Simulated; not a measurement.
# As4O6KN3, r2SCAN: a self-consistent calculation at fixed positions

Program: an electronic-structure code (development build), plane waves with its own PAW datasets. The cell is disordered. It was generated, and needn't be a real material.

## Input

Lengths are in Å, energies in eV and positions fractional. Keys for the starting density, mixing and convergence are left out.

```yaml
crystal:
  lattice:
    - [6.795838, 0.330819, -1.389365]
    - [-0.059391, 5.791825, 0.481981]
    - [0.142065, -0.000934, 5.90538]
  atoms:
    - { symbol: As, position: [0.962942, 0.419164, 0.530004] }
    - { symbol: As, position: [0.546159, 0.450453, 0.382772] }
    - { symbol: As, position: [0.806353, 0.755378, 0.771311] }
    - { symbol: As, position: [0.001764, 0.382151, 0.064051] }
    - { symbol: O, position: [0.16866, 0.118493, 0.413685] }
    - { symbol: O, position: [0.444101, 0.279149, 0.739473] }
    - { symbol: O, position: [0.990042, 0.843342, 0.45745] }
    - { symbol: O, position: [0.783135, 0.108904, 0.334237] }
    - { symbol: O, position: [0.25881, 0.748351, 0.355475] }
    - { symbol: O, position: [0.771136, 0.666714, 0.175669] }
    - { symbol: K, position: [0.33137, 0.756998, 0.869567] }
    - { symbol: "N", position: [0.994689, 0.953658, 0.091524] }
    - { symbol: "N", position: [0.565759, 0.042786, 0.548364] }
    - { symbol: "N", position: [0.331846, 0.185448, 0.148239] }
kpoints:
  mp_grid: { grid: [3, 3, 3], shift: [0.0, 0.0, 0.5] }
magnetization:
  spin_polarized: false
scf:
  occupations: { method: fermi_dirac, width: 0.0899 }
  lower_state_search: "off"
hamiltonian:
  pseudopotentials: { kind: paw }
  xc: r2scan
basis:
  ecutwfc: 500
```

## Result

- Free energy: -25528.7363 eV per cell, -1823.4812 eV per atom (its zero depends on the PAW datasets)
- Energy extrapolated to zero smearing: -25528.6078 eV per cell
- Valence electrons: 120
- k-points at the start of the run: 14
- Spin: not polarised

Electrons near each atom are the smooth valence density's integral over a sphere (radii in Å: As 1.40, O 0.95, K 1.40, N 1.02). The spheres may overlap, only waves up to 11 Å⁻¹ are summed, and the values aren't ionic charges.

| Atom | Electrons |
|---|---|
| As 1 | 13.46 |
| As 2 | 13.37 |
| As 3 | 13.55 |
| As 4 | 13.48 |
| O 5 | 5.24 |
| O 6 | 5.27 |
| O 7 | 5.24 |
| O 8 | 5.25 |
| O 9 | 5.25 |
| O 10 | 5.36 |
| K 11 | 7.81 |
| N 12 | 4.14 |
| N 13 | 4.14 |
| N 14 | 4.16 |

Long-wave Fourier components of the smooth valence density, as its integral over the cell times exp(-iG·r), in electrons:

| h k l | d, Å | Re | Im |
|---|---|---|---|
| 1 0 0 | 6.831 | 17.3 | 9.70 |
| 0 0 1 | 5.792 | -15.6 | -10.7 |
| 0 1 0 | 5.789 | -14.8 | -0.48 |
| 1 0 -1 | 4.868 | 9.76 | -1.15 |
| 1 1 0 | 4.497 | -9.91 | -4.85 |
| 1 -1 0 | 4.340 | 4.68 | -8.38 |
| 0 1 1 | 4.286 | -11.0 | 9.06 |
| 1 0 1 | 4.073 | 1.19 | -7.82 |
| 0 1 -1 | 3.926 | 14.6 | 3.46 |
| 1 -1 -1 | 3.817 | 0.38 | 10.1 |
| 1 1 -1 | 3.641 | -2.22 | 11.2 |
| 1 1 1 | 3.470 | -18.3 | -19.9 |
| 2 0 0 | 3.415 | 14.3 | 14.5 |
| 1 -1 1 | 3.208 | 1.37 | 6.71 |

This state isn't known to be the ground state.
